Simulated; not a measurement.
# In2O6Si2, a composed functional: a self-consistent calculation at fixed positions

Program: an electronic-structure code (development build), plane waves with its own PAW datasets. The cell is a known structure type with other elements put in, at an estimated volume. It was generated, and needn't be a real material.

## Input

Lengths are in Å, energies in eV and positions fractional. Keys for the starting density, mixing and convergence are left out.

```yaml
crystal:
  lattice:
    - [2.540286, 4.3999, 0.0]
    - [-2.540286, 4.3999, 0.0]
    - [-2.540286, 1.46663, 5.422284]
  atoms:
    - { symbol: In, position: [0.0, 0.0, 0.0] }
    - { symbol: In, position: [0.5, 0.0, 0.5] }
    - { symbol: O, position: [0.9638, 0.7862, 0.75] }
    - { symbol: O, position: [0.25, 0.2138, 0.75] }
    - { symbol: O, position: [0.5362, 0.5, 0.75] }
    - { symbol: O, position: [0.0362, 0.2138, 0.25] }
    - { symbol: O, position: [0.75, 0.7862, 0.25] }
    - { symbol: O, position: [0.4638, 0.5, 0.25] }
    - { symbol: Si, position: [0.25, 0.5, 0.75] }
    - { symbol: Si, position: [0.75, 0.5, 0.25] }
kpoints:
  mp_grid: { grid: [4, 5, 4], shift: [0.0, 0.5, 0.5] }
magnetization:
  spin_polarized: false
scf:
  occupations: { method: fermi_dirac }
  lower_state_search: "off"
hamiltonian:
  pseudopotentials: { kind: paw }
  xc: { exchange: r2scan, correlation: pbesol }
basis:
  ecutwfc: 500
```

## Result

- Free energy: -15943.9937 eV per cell, -1594.3994 eV per atom (its zero depends on the PAW datasets)
- Energy extrapolated to zero smearing: -15943.9502 eV per cell
- Valence electrons: 70
- k-points at the start of the run: 40
- Spin: not polarised

Electrons near each atom are the smooth valence density's integral over a sphere (radii in Å: In 1.40, O 0.95, Si 1.40). The spheres may overlap, only waves up to 11 Å⁻¹ are summed, and the values aren't ionic charges.

| Atom | Electrons |
|---|---|
| In 1 | 11.42 |
| In 2 | 11.42 |
| O 3 | 6.01 |
| O 4 | 6.01 |
| O 5 | 6.01 |
| O 6 | 6.01 |
| O 7 | 6.01 |
| O 8 | 6.01 |
| Si 9 | 8.87 |
| Si 10 | 8.87 |

Long-wave Fourier components of the smooth valence density, as its integral over the cell times exp(-iG·r), in electrons:

| h k l | d, Å | Re | Im |
|---|---|---|---|
| 0 1 0 | 3.870 | 9.13 | 0.00 |
| 1 0 -1 | 3.870 | 9.13 | 0.00 |
| 1 1 1 | 3.870 | 9.13 | 0.00 |
| 1 1 -1 | 2.986 | 22.0 | 0.00 |
| 0 1 2 | 2.986 | 22.0 | 0.00 |
| 1 0 1 | 2.986 | 22.0 | 0.00 |
| 0 0 2 | 2.711 | -13.5 | 0.00 |
| 1 2 1 | 2.540 | 2.92 | 0.00 |
| 1 -1 -1 | 2.540 | 2.92 | 0.00 |
| 2 1 0 | 2.540 | 2.92 | 0.00 |
| 1 2 0 | 2.300 | -17.5 | 0.00 |
| 1 2 2 | 2.300 | 17.5 | 0.00 |
| 1 -1 0 | 2.300 | 17.5 | 0.00 |
| 1 -1 -2 | 2.300 | -17.5 | 0.00 |

This state isn't known to be the ground state.
